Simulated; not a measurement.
# NiI2, r2SCANh: a self-consistent calculation at fixed positions

Program: an electronic-structure code (development build), plane waves with its own PAW datasets. The cell matches entry 9009133 of the Crystallography Open Database, at 1.007 times its volume per atom.

## Input

Lengths are in Å, energies in eV and positions fractional. Keys for the starting density, mixing and convergence are left out.

```yaml
crystal:
  lattice:
    - [1.95026886, 1.12598462, 6.55902677]
    - [-1.95026886, 1.12598462, 6.55902677]
    - [0.0, -2.25197926, 6.55902677]
  atoms:
    - { symbol: Ni, position: [0.0, 0.0, 0.0], spin: 2.0 }
    - { symbol: I, position: [0.25, 0.25, 0.25] }
    - { symbol: I, position: [0.75, 0.75, 0.75] }
kpoints:
  mp_grid: { grid: [5, 5, 5], shift: [0, 0, 0] }
magnetization:
  spin_polarized: true
scf:
  occupations: { method: fermi_dirac }
hamiltonian:
  pseudopotentials: { kind: paw }
  xc: r2scanh
basis:
  ecutwfc: 500
```

## Result

- Free energy: -20901.6033 eV per cell, -6967.2011 eV per atom (its zero depends on the PAW datasets)
- Energy extrapolated to zero smearing: -20901.6033 eV per cell
- Valence electrons: 52
- k-points at the start of the run: 19
- Spin: collinear
- Total spin moment of the cell: about 2.0 μB

Electrons near each atom are the smooth valence density's integral over a sphere (radii in Å: Ni 1.38, I 1.40). The spheres may overlap, only waves up to 11 Å⁻¹ are summed, and the values aren't ionic charges. The spin moments are the program's own, from other spheres that don't overlap.

| Atom | Electrons | Spin moment, μB |
|---|---|---|
| Ni 1 | 17.04 | 1.53 |
| I 2 | 15.14 | 0.17 |
| I 3 | 15.14 | 0.17 |

Long-wave Fourier components of the smooth valence density, as its integral over the cell times exp(-iG·r), in electrons:

| h k l | d, Å | Re | Im |
|---|---|---|---|
| 1 1 1 | 6.559 | 16.7 | 0.00 |
| 0 0 1 | 3.329 | 14.1 | 0.00 |
| 0 1 0 | 3.329 | 14.1 | 0.00 |
| 1 0 0 | 3.329 | 14.1 | 0.00 |
| 2 2 2 | 3.280 | -7.73 | 0.00 |
| 1 1 0 | 3.195 | -7.47 | 0.00 |
| 0 1 1 | 3.195 | -7.47 | 0.00 |
| 1 0 1 | 3.195 | -7.47 | 0.00 |
| 1 1 2 | 2.785 | 31.9 | 0.00 |
| 1 2 1 | 2.785 | 31.9 | 0.00 |
| 2 1 1 | 2.785 | 31.9 | 0.00 |
| 2 2 1 | 2.563 | 12.4 | 0.00 |
| 1 2 2 | 2.563 | 12.4 | 0.00 |
| 2 1 2 | 2.563 | 12.4 | 0.00 |

This state isn't known to be the ground state.
